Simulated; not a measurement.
# O6Rb2Na4B2, RPBE: a self-consistent calculation at fixed positions

Program: an electronic-structure code (development build), plane waves with its own PAW datasets. The cell is strained, with displaced atoms. It was generated, and needn't be a real material.

## Input

Lengths are in Å, energies in eV and positions fractional. Keys for the starting density, mixing and convergence are left out.

```yaml
crystal:
  lattice:
    - [6.252843, 0.02059, -0.023605]
    - [0.019069, 5.878979, -0.016751]
    - [-0.021357, -0.016364, 5.675285]
  atoms:
    - { symbol: O, position: [0.254438, 0.97438, 0.652149] }
    - { symbol: O, position: [0.242993, 0.535303, 0.657928] }
    - { symbol: O, position: [0.740438, 0.054486, 0.343285] }
    - { symbol: O, position: [0.743942, 0.452145, 0.342259] }
    - { symbol: Rb, position: [0.761393, 0.747173, 0.878951] }
    - { symbol: Rb, position: [0.239926, 0.249227, 0.116974] }
    - { symbol: O, position: [0.245996, 0.73935, 0.038668] }
    - { symbol: O, position: [0.74013, 0.248251, 0.962177] }
    - { symbol: Na, position: [0.4951, 0.74598, 0.377963] }
    - { symbol: Na, position: [0.014402, 0.749057, 0.342597] }
    - { symbol: Na, position: [0.978336, 0.260451, 0.629315] }
    - { symbol: Na, position: [0.533185, 0.242035, 0.649959] }
    - { symbol: B, position: [0.246524, 0.756271, 0.793677] }
    - { symbol: B, position: [0.746675, 0.23958, 0.207403] }
kpoints:
  mp_grid: { grid: [3, 3, 3], shift: [0.0, 0.5, 0.0] }
magnetization:
  spin_polarized: false
scf:
  occupations: { method: gaussian, width: 0.0723 }
  lower_state_search: "off"
hamiltonian:
  pseudopotentials: { kind: paw }
  xc: rpbe
basis:
  ecutwfc: 420
```

## Result

- Free energy: -16245.3248 eV per cell, -1160.3803 eV per atom (its zero depends on the PAW datasets)
- Energy extrapolated to zero smearing: -16245.3248 eV per cell
- Valence electrons: 96
- k-points at the start of the run: 14
- Spin: not polarised

Electrons near each atom are the smooth valence density's integral over a sphere (radii in Å: O 0.95, Rb 1.40, Na 1.40, B 1.15). The spheres may overlap, only waves up to 11 Å⁻¹ are summed, and the values aren't ionic charges.

| Atom | Electrons |
|---|---|
| O 1 | 5.72 |
| O 2 | 5.73 |
| O 3 | 5.89 |
| O 4 | 5.78 |
| Rb 5 | 7.49 |
| Rb 6 | 7.48 |
| O 7 | 5.82 |
| O 8 | 5.84 |
| Na 9 | 8.35 |
| Na 10 | 8.36 |
| Na 11 | 8.39 |
| Na 12 | 8.44 |
| B 13 | 4.37 |
| B 14 | 5.19 |

Long-wave Fourier components of the smooth valence density, as its integral over the cell times exp(-iG·r), in electrons:

| h k l | d, Å | Re | Im |
|---|---|---|---|
| 1 0 0 | 6.253 | 0.34 | 1.76 |
| 0 1 0 | 5.879 | -0.62 | -1.49 |
| 0 0 1 | 5.675 | -10.6 | 0.05 |
| 1 1 0 | 4.297 | 10.4 | 0.89 |
| 1 -1 0 | 4.269 | -12.9 | -0.50 |
| 1 0 -1 | 4.218 | -7.08 | 0.00 |
| 1 0 1 | 4.187 | 9.31 | -2.09 |
| 0 1 -1 | 4.095 | -10.0 | 0.51 |
| 0 1 1 | 4.071 | 9.72 | 0.74 |
| 1 1 -1 | 3.441 | -1.10 | 3.70 |
| 1 -1 -1 | 3.413 | 2.17 | -0.88 |
| 1 1 1 | 3.410 | -0.73 | 1.92 |
| 1 -1 1 | 3.410 | 2.23 | -2.74 |
| 2 0 0 | 3.126 | -13.4 | -3.67 |

This state isn't known to be the ground state.
